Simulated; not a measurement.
# Cu2Ba2Te6Y2, RPBE: a self-consistent calculation at fixed positions

Program: an electronic-structure code (development build), plane waves with its own PAW datasets. The cell is a crystal's, with a point defect. It was generated, and needn't be a real material.

## Input

Lengths are in Å, energies in eV and positions fractional. Keys for the starting density, mixing and convergence are left out.

```yaml
crystal:
  lattice:
    - [4.430724, -0.00307, 0.13915]
    - [2.220491, -7.308037, -0.006642]
    - [-0.35687, -0.116994, -11.138731]
  atoms:
    - { symbol: Cu, position: [0.457881, 0.065861, 0.746512] }
    - { symbol: Cu, position: [0.518697, 0.944548, 0.247758] }
    - { symbol: Ba, position: [0.751845, 0.506611, 0.744611] }
    - { symbol: Ba, position: [0.227915, 0.50697, 0.249751] }
    - { symbol: Te, position: [0.359574, 0.266169, 0.936093] }
    - { symbol: "Y", position: [0.647324, 0.717779, 0.439743] }
    - { symbol: Te, position: [0.610423, 0.737219, 0.060208] }
    - { symbol: Te, position: [0.377824, 0.279461, 0.555812] }
    - { symbol: Te, position: [0.999419, 0.002123, 0.998288] }
    - { symbol: "Y", position: [0.005556, 0.993376, 0.498864] }
    - { symbol: Te, position: [0.062327, 0.85671, 0.749627] }
    - { symbol: Te, position: [0.930737, 0.142995, 0.254904] }
kpoints:
  mp_grid: { grid: [4, 3, 2], shift: [0.0, 0.5, 0.0] }
magnetization:
  spin_polarized: false
scf:
  occupations: { method: fermi_dirac }
  lower_state_search: "off"
hamiltonian:
  pseudopotentials: { kind: paw }
  xc: rpbe
basis:
  ecutwfc: 420
```

## Result

- Free energy: -74827.1370 eV per cell, -6235.5947 eV per atom (its zero depends on the PAW datasets)
- Energy extrapolated to zero smearing: -74827.0142 eV per cell
- Valence electrons: 176
- k-points at the start of the run: 14
- Spin: not polarised

Electrons near each atom are the smooth valence density's integral over a sphere (radii in Å: Cu 1.40, Ba 1.40, Te 1.40, Y 1.40). The spheres may overlap, only waves up to 11 Å⁻¹ are summed, and the values aren't ionic charges.

| Atom | Electrons |
|---|---|
| Cu 1 | 18.47 |
| Cu 2 | 18.52 |
| Ba 3 | 7.39 |
| Ba 4 | 7.41 |
| Te 5 | 14.16 |
| Y 6 | 8.97 |
| Te 7 | 14.15 |
| Te 8 | 14.21 |
| Te 9 | 13.98 |
| Y 10 | 8.99 |
| Te 11 | 14.22 |
| Te 12 | 14.23 |

Long-wave Fourier components of the smooth valence density, as its integral over the cell times exp(-iG·r), in electrons:

| h k l | d, Å | Re | Im |
|---|---|---|---|
| 0 0 1 | 11.120 | 8.39 | 1.86 |
| 0 1 0 | 7.305 | 52.0 | -5.15 |
| 0 1 1 | 6.165 | 16.2 | 4.12 |
| 0 1 -1 | 6.048 | -3.53 | 5.56 |
| 0 0 2 | 5.560 | -18.2 | -2.93 |
| 0 1 2 | 4.470 | -14.5 | -2.52 |
| 0 1 -2 | 4.380 | -24.2 | -3.28 |
| 1 1 0 | 4.237 | -19.5 | 2.57 |
| 1 0 0 | 4.231 | -20.1 | -6.34 |
| 1 0 -1 | 4.045 | -15.4 | 2.19 |
| 1 1 -1 | 4.033 | 19.6 | -4.14 |
| 1 1 1 | 3.889 | -17.7 | -6.97 |
| 1 0 1 | 3.870 | 17.2 | 0.45 |
| 0 0 3 | 3.707 | 6.88 | 4.19 |

This state isn't known to be the ground state.
